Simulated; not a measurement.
# HfSnNi, PBE: a self-consistent calculation at fixed positions

Program: an electronic-structure code (development build), plane waves with its own PAW datasets. The cell matches entry 1522918 of the Crystallography Open Database, at 1.041 times its volume per atom.

## Input

Lengths are in Å, energies in eV and positions fractional. Keys for the starting density, mixing and convergence are left out.

```yaml
crystal:
  lattice:
    - [0.0, 3.082686, 3.082686]
    - [3.082686, 0.0, 3.082686]
    - [3.082686, 3.082686, 0.0]
  atoms:
    - { symbol: Hf, position: [0.25, 0.25, 0.25] }
    - { symbol: Sn, position: [0.0, 0.0, 0.0] }
    - { symbol: Ni, position: [0.5, 0.5, 0.5] }
kpoints:
  mp_grid: { grid: [5, 5, 5], shift: [0.0, 0.0, 0.0] }
magnetization:
  spin_polarized: false
scf:
  occupations: { method: fermi_dirac }
  lower_state_search: "off"
hamiltonian:
  pseudopotentials: { kind: paw }
  xc: pbe
basis:
  ecutwfc: 420
```

## Result

- Free energy: -27584.2324 eV per cell, -9194.7441 eV per atom (its zero depends on the PAW datasets)
- Energy extrapolated to zero smearing: -27584.1986 eV per cell
- Valence electrons: 58
- k-points at the start of the run: 10
- Spin: not polarised

Electrons near each atom are the smooth valence density's integral over a sphere (radii in Å: Hf 1.40, Sn 1.40, Ni 1.38). The spheres may overlap, only waves up to 11 Å⁻¹ are summed, and the values aren't ionic charges.

| Atom | Electrons |
|---|---|
| Hf 1 | 24.24 |
| Sn 2 | 12.66 |
| Ni 3 | 17.65 |

Long-wave Fourier components of the smooth valence density, as its integral over the cell times exp(-iG·r), in electrons:

| h k l | d, Å | Re | Im |
|---|---|---|---|
| 0 0 1 | 3.560 | -5.32 | -19.2 |
| 0 1 0 | 3.560 | -5.32 | -19.2 |
| 1 0 0 | 3.560 | -5.32 | -19.2 |
| 1 1 1 | 3.560 | -5.32 | 19.2 |
| 0 1 1 | 3.083 | 4.42 | 0.00 |
| 1 0 1 | 3.083 | 4.42 | 0.00 |
| 1 1 0 | 3.083 | 4.42 | 0.00 |
| 1 2 1 | 2.180 | 30.4 | 0.00 |
| 2 1 1 | 2.180 | 30.4 | 0.00 |
| 0 1 -1 | 2.180 | 30.4 | 0.00 |
| 1 0 -1 | 2.180 | 30.4 | 0.00 |
| 1 1 2 | 2.180 | 30.4 | 0.00 |
| 1 -1 0 | 2.180 | 30.4 | 0.00 |
| 0 1 2 | 1.859 | -5.14 | 11.0 |

This state isn't known to be the ground state.
